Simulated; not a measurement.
# PbLiHo3, PBE: a self-consistent calculation at fixed positions

Program: an electronic-structure code (development build), plane waves with its own PAW datasets. The cell is a known structure type with other elements put in, at an estimated volume. It was generated, and needn't be a real material.

## Input

Lengths are in Å, energies in eV and positions fractional. Keys for the starting density, mixing and convergence are left out.

```yaml
crystal:
  lattice:
    - [4.94347074, 0.0, 0.0]
    - [0.0, 4.94347074, 0.0]
    - [0.0, 0.0, 4.94347074]
  atoms:
    - { symbol: Pb, position: [0.0, 0.0, 0.0] }
    - { symbol: Li, position: [0.5, 0.5, 0.5] }
    - { symbol: Ho, position: [0.0, 0.5, 0.5] }
    - { symbol: Ho, position: [0.5, 0.0, 0.5] }
    - { symbol: Ho, position: [0.5, 0.5, 0.0] }
kpoints:
  mp_grid: { grid: [4, 4, 4], shift: [0.0, 0.0, 0.0] }
magnetization:
  spin_polarized: true
scf:
  occupations: { method: fermi_dirac, width: 0.0211 }
hamiltonian:
  pseudopotentials: { kind: paw }
  xc: pbe
basis:
  ecutwfc: 420
```

## Result

- Free energy: -46067.2394 eV per cell, -9213.4479 eV per atom (its zero depends on the PAW datasets)
- Energy extrapolated to zero smearing: -46067.2284 eV per cell
- Valence electrons: 80
- k-points at the start of the run: 36 (the crystal's symmetry wasn't imposed)
- Spin: collinear
- Total spin moment of the cell: about 11.6 μB

Electrons near each atom are the smooth valence density's integral over a sphere (radii in Å: Pb 1.40, Li 1.40, Ho 1.40). The spheres may overlap, only waves up to 11 Å⁻¹ are summed, and the values aren't ionic charges. The spin moments are the program's own, from other spheres that don't overlap.

| Atom | Electrons | Spin moment, μB |
|---|---|---|
| Pb 1 | 12.10 | -0.03 |
| Li 2 | 3.80 | 0.07 |
| Ho 3 | 18.98 | 3.59 |
| Ho 4 | 18.98 | 3.59 |
| Ho 5 | 18.98 | 3.59 |

Long-wave Fourier components of the smooth valence density, as its integral over the cell times exp(-iG·r), in electrons:

| h k l | d, Å | Re | Im |
|---|---|---|---|
| 0 0 1 | 4.944 | -8.93 | 0.00 |
| 0 1 0 | 4.944 | -8.93 | 0.00 |
| 1 0 0 | 4.944 | -8.93 | 0.00 |
| 0 1 1 | 3.496 | -3.99 | 0.00 |
| 0 1 -1 | 3.496 | -3.99 | 0.00 |
| 1 0 1 | 3.496 | -3.99 | 0.00 |
| 1 0 -1 | 3.496 | -3.99 | 0.00 |
| 1 1 0 | 3.496 | -3.99 | 0.00 |
| 1 -1 0 | 3.496 | -3.99 | 0.00 |
| 1 1 1 | 2.854 | 44.4 | 0.00 |
| 1 1 -1 | 2.854 | 44.3 | 0.00 |
| 1 -1 1 | 2.854 | 44.3 | 0.00 |
| 1 -1 -1 | 2.854 | 44.3 | 0.00 |
| 0 0 2 | 2.472 | 42.4 | 0.00 |

This state isn't known to be the ground state. An open f shell has many self-consistent states, and a run often ends in a higher one.
